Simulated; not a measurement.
# Tm3Be3Na3, PBEsol: a self-consistent calculation at fixed positions

Program: an electronic-structure code (development build), plane waves with its own PAW datasets. The cell is a known structure type with other elements put in, at an estimated volume. It was generated, and needn't be a real material.

## Input

Lengths are in Å, energies in eV and positions fractional. Keys for the starting density, mixing and convergence are left out.

```yaml
crystal:
  lattice:
    - [3.577651, 6.196671, 0.0]
    - [-3.577651, 6.196671, 0.0]
    - [0.0, 0.0, 4.213878]
  atoms:
    - { symbol: Tm, position: [0.58525, 0.41475, 0.5] }
    - { symbol: Tm, position: [0.41475, 0.0, 0.5] }
    - { symbol: Tm, position: [0.0, 0.58525, 0.5] }
    - { symbol: Be, position: [0.33333, 0.33334, 0.0] }
    - { symbol: Be, position: [0.66667, 0.66666, 0.0] }
    - { symbol: Na, position: [0.238, 0.762, 0.0] }
    - { symbol: Na, position: [0.762, 0.0, 0.0] }
    - { symbol: Na, position: [0.0, 0.238, 0.0] }
    - { symbol: Be, position: [0.0, 0.0, 0.5] }
kpoints:
  mp_grid: { grid: [3, 3, 4], shift: [0.0, 0.0, 0.5] }
magnetization:
  spin_polarized: false
scf:
  occupations: { method: fermi_dirac, width: 0.011 }
  lower_state_search: "off"
hamiltonian:
  pseudopotentials: { kind: paw }
  xc: pbesol
basis:
  ecutwfc: 420
```

## Result

- Free energy: -43079.6213 eV per cell, -4786.6246 eV per atom (its zero depends on the PAW datasets)
- Energy extrapolated to zero smearing: -43079.6105 eV per cell
- Valence electrons: 102
- k-points at the start of the run: 6
- Spin: not polarised

Electrons near each atom are the smooth valence density's integral over a sphere (radii in Å: Tm 1.40, Be 1.31, Na 1.40). The spheres may overlap, only waves up to 11 Å⁻¹ are summed, and the values aren't ionic charges.

| Atom | Electrons |
|---|---|
| Tm 1 | 20.90 |
| Tm 2 | 20.90 |
| Tm 3 | 20.90 |
| Be 4 | 1.59 |
| Be 5 | 1.59 |
| Na 6 | 8.53 |
| Na 7 | 8.53 |
| Na 8 | 8.53 |
| Be 9 | 1.60 |

Long-wave Fourier components of the smooth valence density, as its integral over the cell times exp(-iG·r), in electrons:

| h k l | d, Å | Re | Im |
|---|---|---|---|
| 0 1 0 | 6.197 | -5.42 | 0.00 |
| 1 0 0 | 6.197 | -5.42 | 0.00 |
| 1 1 0 | 6.197 | -5.42 | 0.00 |
| 0 0 1 | 4.214 | -31.9 | 0.00 |
| 1 -1 0 | 3.578 | -24.8 | -19.6 |
| 1 2 0 | 3.578 | -24.8 | -19.6 |
| 2 1 0 | 3.578 | -24.8 | 19.6 |
| 0 1 1 | 3.485 | 18.7 | 0.00 |
| 0 1 -1 | 3.485 | 18.7 | 0.00 |
| 1 0 1 | 3.485 | 18.7 | 0.00 |
| 1 0 -1 | 3.485 | 18.7 | 0.00 |
| 1 1 1 | 3.485 | 18.7 | 0.00 |
| 1 1 -1 | 3.485 | 18.7 | 0.00 |
| 0 2 0 | 3.098 | 24.8 | 0.00 |

This state isn't known to be the ground state.
